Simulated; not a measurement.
# Li4H4Rh, PBE: a self-consistent calculation at fixed positions

Program: an electronic-structure code (development build), plane waves with its own PAW datasets. The cell is strained, with displaced atoms. It was generated, and needn't be a real material.

## Input

Lengths are in Å, energies in eV and positions fractional. Keys for the starting density, mixing and convergence are left out.

```yaml
crystal:
  lattice:
    - [0.011686, -0.001976, 4.176134]
    - [3.250737, -3.248971, 2.098593]
    - [3.221114, 3.231033, -2.080586]
  atoms:
    - { symbol: Li, position: [0.207006, 0.204434, 0.589348] }
    - { symbol: Li, position: [0.350737, 0.38484, 0.150371] }
    - { symbol: Li, position: [0.807103, 0.793565, 0.389797] }
    - { symbol: Li, position: [0.691522, 0.561339, 0.822004] }
    - { symbol: H, position: [0.282758, 0.784617, 0.395968] }
    - { symbol: H, position: [0.021248, 0.632188, 0.785627] }
    - { symbol: H, position: [0.726629, 0.257757, 0.611187] }
    - { symbol: H, position: [0.901146, 0.381242, 0.210344] }
    - { symbol: Rh, position: [0.025805, 0.003191, 0.006994] }
kpoints:
  mp_grid: { grid: [5, 4, 4], shift: [0.5, 0.0, 0.5] }
magnetization:
  spin_polarized: false
scf:
  occupations: { method: gaussian, width: 0.0708 }
  lower_state_search: "off"
hamiltonian:
  pseudopotentials: { kind: paw }
  xc: pbe
basis:
  ecutwfc: 420
```

## Result

- Free energy: -7287.2326 eV per cell, -809.6925 eV per atom (its zero depends on the PAW datasets)
- Energy extrapolated to zero smearing: -7287.2295 eV per cell
- Valence electrons: 33
- k-points at the start of the run: 40
- Spin: not polarised

Electrons near each atom are the smooth valence density's integral over a sphere (radii in Å: Li 1.40, H 0.66, Rh 1.40). The spheres may overlap, only waves up to 11 Å⁻¹ are summed, and the values aren't ionic charges.

| Atom | Electrons |
|---|---|
| Li 1 | 2.79 |
| Li 2 | 2.82 |
| Li 3 | 2.75 |
| Li 4 | 3.09 |
| H 5 | 0.61 |
| H 6 | 0.65 |
| H 7 | 0.62 |
| H 8 | 0.64 |
| Rh 9 | 16.05 |

Long-wave Fourier components of the smooth valence density, as its integral over the cell times exp(-iG·r), in electrons:

| h k l | d, Å | Re | Im |
|---|---|---|---|
| 0 1 0 | 4.591 | 10.2 | -0.92 |
| 0 0 1 | 4.566 | 11.6 | -0.60 |
| 1 1 0 | 3.518 | 9.12 | -2.47 |
| 1 1 -1 | 3.511 | 9.96 | -1.24 |
| 1 0 0 | 3.509 | 12.3 | -1.35 |
| 1 0 -1 | 3.500 | 11.7 | -1.58 |
| 0 1 -1 | 3.239 | 8.18 | 0.57 |
| 0 1 1 | 3.236 | 8.92 | -1.65 |
| 1 2 0 | 2.389 | 7.51 | -1.45 |
| 1 2 -1 | 2.387 | 12.8 | -1.16 |
| 1 1 1 | 2.381 | 12.1 | -1.52 |
| 1 -1 0 | 2.380 | 12.2 | -2.63 |
| 1 0 1 | 2.378 | 6.00 | -1.36 |
| 1 -1 -1 | 2.377 | 5.96 | -0.58 |

This state isn't known to be the ground state.
